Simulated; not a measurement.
# Au6Si6Ce3, PBE: a self-consistent calculation at fixed positions

Program: an electronic-structure code (development build), plane waves with its own PAW datasets. The cell is a slab in vacuum. It was generated, and needn't be a real material.

## Input

Lengths are in Å, energies in eV and positions fractional. Keys for the starting density, mixing and convergence are left out.

```yaml
crystal:
  lattice:
    - [5.888534, 0.0, 0.0]
    - [-1.344406, -3.928091, 0.0]
    - [0.0, 0.0, 27.53548657]
  atoms:
    - { symbol: Au, position: [0.773827, 0.821296, 0.41762153] }
    - { symbol: Au, position: [0.033287, 0.992545, 0.54881856] }
    - { symbol: Au, position: [0.38402, 0.094944, 0.69130743] }
    - { symbol: Au, position: [0.588733, 0.351891, 0.34028686] }
    - { symbol: Au, position: [0.942604, 0.407624, 0.48041901] }
    - { symbol: Au, position: [0.165523, 0.524344, 0.62254985] }
    - { symbol: Si, position: [0.39573, 0.661306, 0.36438681] }
    - { symbol: Si, position: [0.688336, 0.783103, 0.49836403] }
    - { symbol: Si, position: [0.986588, 0.966754, 0.64729901] }
    - { symbol: Si, position: [0.001093, 0.498226, 0.38927186] }
    - { symbol: Si, position: [0.26693, 0.570809, 0.5324308] }
    - { symbol: Si, position: [0.572623, 0.685415, 0.67601535] }
    - { symbol: Ce, position: [0.063284, 0.993701, 0.30869257] }
    - { symbol: Ce, position: [0.371386, 0.132833, 0.44693675] }
    - { symbol: Ce, position: [0.677598, 0.250268, 0.58503715] }
kpoints:
  mp_grid: { grid: [3, 5, 1], shift: [0.5, 0.5, 0.0] }
magnetization:
  spin_polarized: false
scf:
  occupations: { method: cold, width: 0.0235 }
  lower_state_search: "off"
hamiltonian:
  pseudopotentials: { kind: paw }
  xc: pbe
efield:
  axis: 3
  dipole_correction: true
basis:
  ecutwfc: 420
```

## Result

- Free energy: -102439.1834 eV per cell, -6829.2789 eV per atom (its zero depends on the PAW datasets)
- Energy extrapolated to zero smearing: -102439.1829 eV per cell
- Valence electrons: 174
- k-points at the start of the run: 8
- Spin: not polarised

Electrons near each atom are the smooth valence density's integral over a sphere (radii in Å: Au 1.40, Si 1.40, Ce 1.40). The spheres may overlap, only waves up to 11 Å⁻¹ are summed, and the values aren't ionic charges.

| Atom | Electrons |
|---|---|
| Au 1 | 18.28 |
| Au 2 | 18.25 |
| Au 3 | 17.99 |
| Au 4 | 18.15 |
| Au 5 | 18.25 |
| Au 6 | 18.14 |
| Si 7 | 4.12 |
| Si 8 | 3.93 |
| Si 9 | 3.62 |
| Si 10 | 3.74 |
| Si 11 | 3.78 |
| Si 12 | 3.49 |
| Ce 13 | 9.31 |
| Ce 14 | 9.38 |
| Ce 15 | 9.38 |

Long-wave Fourier components of the smooth valence density, as the integral over the cell of the density times exp(-iG·r), in electrons:

| h k l | d, Å | Re | Im |
|---|---|---|---|
| 0 0 1 | 27.535 | -127 | 1.93 |
| 0 0 2 | 13.768 | 31.7 | -0.17 |
| 0 0 3 | 9.178 | 27.2 | -3.38 |
| 0 0 4 | 6.884 | -20.2 | 4.08 |
| 1 0 0 | 5.571 | 13.3 | 0.01 |
| 0 0 5 | 5.507 | -10.3 | -2.26 |
| 1 0 1 | 5.461 | 5.38 | -5.63 |
| 1 0 -1 | 5.461 | -45.8 | -6.45 |
| 1 0 2 | 5.164 | 0.48 | 4.37 |
| 1 0 -2 | 5.164 | 62.4 | 26.1 |
| 1 0 3 | 4.763 | -14.4 | 8.21 |
| 1 0 -3 | 4.763 | -46.6 | -34.7 |
| 0 0 6 | 4.589 | 15.2 | 3.35 |
| 1 0 4 | 4.331 | 15.5 | -15.3 |

This state isn't known to be the ground state. Spin polarisation was switched off, and a magnetic state may lie much lower.
